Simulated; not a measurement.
# Li2CuO2, PBE +U: a self-consistent calculation at fixed positions

Program: an electronic-structure code (development build), plane waves with its own PAW datasets. The cell is strained, with displaced atoms. It was generated, and needn't be a real material.

## Input

Lengths are in Å, energies in eV and positions fractional. Keys for the starting density, mixing and convergence are left out.

```yaml
crystal:
  lattice:
    - [-0.003906, 2.996767, 0.042929]
    - [3.572505, -0.004991, -0.115643]
    - [1.93267, 1.425515, -4.71913]
  atoms:
    - { symbol: Li, position: [0.299932, 0.803621, 0.418512] }
    - { symbol: Li, position: [0.696307, 0.235189, 0.558451] }
    - { symbol: Cu, position: [0.995982, 0.454231, 0.024774], spin: 1.0 }
    - { symbol: O, position: [0.346249, 0.360703, 0.279779] }
    - { symbol: O, position: [0.618608, 0.643947, 0.714731] }
kpoints:
  mp_grid: { grid: [6, 6, 4], shift: [0.5, 0.5, 0.0] }
magnetization:
  spin_polarized: true
scf:
  occupations: { method: cold, width: 0.2977 }
hamiltonian:
  pseudopotentials: { kind: paw }
  xc: pbe
  hubbard:
    projectors: all-electron-ortho-atomic
    sites: [{ species: Cu, l: d, u_eff: 2.29 }]
    double_counting: amf
basis:
  ecutwfc: 420
```

## Result

- Free energy: -8171.3014 eV per cell, -1634.2603 eV per atom (its zero depends on the PAW datasets)
- Energy extrapolated to zero smearing: -8171.3014 eV per cell
- Valence electrons: 37
- k-points at the start of the run: 72
- Spin: collinear
- Total spin moment of the cell: about 1.0 μB

Electrons near each atom are the smooth valence density's integral over a sphere (radii in Å: Li 1.40, Cu 1.40, O 0.95). The spheres may overlap, only waves up to 11 Å⁻¹ are summed, and the values aren't ionic charges. The spin moments are the program's own, from other spheres that don't overlap.

| Atom | Electrons | Spin moment, μB |
|---|---|---|
| Li 1 | 3.93 | 0.00 |
| Li 2 | 3.88 | 0.00 |
| Cu 3 | 18.87 | 0.62 |
| O 4 | 5.75 | 0.15 |
| O 5 | 5.65 | 0.18 |

Eigenvalues of the Hubbard occupation matrices (spin up; spin down):

- Cu 3 3d: 0.97 0.99 1.00 1.00 1.00; 0.41 0.96 0.99 1.00 1.00

Long-wave Fourier components of the smooth valence density, as its integral over the cell times exp(-iG·r), in electrons:

| h k l | d, Å | Re | Im |
|---|---|---|---|
| 0 0 1 | 4.674 | 10.0 | -2.89 |
| 0 1 1 | 3.406 | -20.3 | -2.05 |
| 0 1 0 | 3.264 | -19.5 | -4.25 |
| 1 0 0 | 2.877 | 7.19 | -0.30 |
| 1 0 1 | 2.829 | 8.27 | -2.54 |
| 0 1 2 | 2.425 | -8.21 | 0.43 |
| 0 0 2 | 2.337 | 7.46 | -3.82 |
| 1 -1 0 | 2.296 | -8.21 | 3.71 |
| 1 1 1 | 2.293 | -8.51 | -1.03 |
| 0 1 -1 | 2.276 | -6.82 | -5.16 |
| 1 0 -1 | 2.192 | 20.2 | 2.63 |
| 1 0 2 | 2.129 | 19.0 | -2.26 |
| 1 -1 -1 | 2.114 | -10.2 | 1.33 |
| 1 1 2 | 2.074 | -10.3 | -0.15 |

This state isn't known to be the ground state.
